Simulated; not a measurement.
# P2K4Be, Hartree-Fock: a self-consistent calculation at fixed positions

Program: an electronic-structure code (development build), plane waves with its own PAW datasets. The cell matches entry 8104383 of the Crystallography Open Database, at 0.993 times its volume per atom.

## Input

Lengths are in Å, energies in eV and positions fractional. Keys for the starting density, mixing and convergence are left out.

```yaml
crystal:
  lattice:
    - [5.575298, 0.0, 0.0]
    - [-2.787649, 4.82835, 0.0]
    - [0.0, -3.218897, 8.358288]
  atoms:
    - { symbol: P, position: [0.07885, 0.1577, 0.23655] }
    - { symbol: P, position: [0.92115, 0.8423, 0.76345] }
    - { symbol: K, position: [0.37662, 0.75324, 0.12986] }
    - { symbol: K, position: [0.62338, 0.24676, 0.87014] }
    - { symbol: K, position: [0.20862, 0.41724, 0.62586] }
    - { symbol: K, position: [0.79138, 0.58276, 0.37414] }
    - { symbol: Be, position: [0.0, 0.0, 0.0] }
kpoints:
  mp_grid: { grid: [3, 3, 1], shift: [0, 0, 0] }
magnetization:
  spin_polarized: false
scf:
  occupations: { method: fermi_dirac }
hamiltonian:
  pseudopotentials: { kind: paw }
  xc: hf
basis:
  ecutwfc: 420
```

## Result

The hybrid ran on the mesh above. Its free energy and density were then corrected to a 4×4×2 mesh, by adding the change that a PBE run showed between the two meshes.

- Free energy: -7665.9605 eV per cell, -1095.1372 eV per atom (its zero depends on the PAW datasets)
- Valence electrons: 48
- k-points at the start of the run: 4
- Spin: not polarised

Electrons near each atom are the smooth valence density's integral over a sphere (radii in Å: P 1.39, K 1.40, Be 1.31). The spheres may overlap, only waves up to 11 Å⁻¹ are summed, and the values aren't ionic charges.

| Atom | Electrons |
|---|---|
| P 1 | 4.53 |
| P 2 | 4.53 |
| K 3 | 7.83 |
| K 4 | 7.83 |
| K 5 | 7.83 |
| K 6 | 7.83 |
| Be 7 | 2.19 |

Long-wave Fourier components of the smooth valence density, as its integral over the cell times exp(-iG·r), in electrons:

| h k l | d, Å | Re | Im |
|---|---|---|---|
| 0 0 1 | 8.358 | 2.17 | 0.00 |
| 1 0 0 | 4.741 | 1.57 | 0.00 |
| 1 -1 0 | 4.741 | 1.57 | 0.00 |
| 0 1 -1 | 4.741 | 1.57 | 0.00 |
| 0 1 0 | 4.506 | -6.25 | 0.00 |
| 1 0 -1 | 4.506 | -6.25 | 0.00 |
| 1 -1 1 | 4.506 | -6.25 | 0.00 |
| 0 0 2 | 4.179 | -6.67 | 0.00 |
| 1 0 1 | 3.825 | -7.44 | 0.00 |
| 1 -1 -1 | 3.825 | -7.44 | 0.00 |
| 0 1 -2 | 3.825 | -7.44 | 0.00 |
| 0 1 1 | 3.478 | 16.3 | 0.00 |
| 1 0 -2 | 3.478 | 16.3 | 0.00 |
| 1 -1 2 | 3.478 | 16.3 | 0.00 |

This state isn't known to be the ground state.
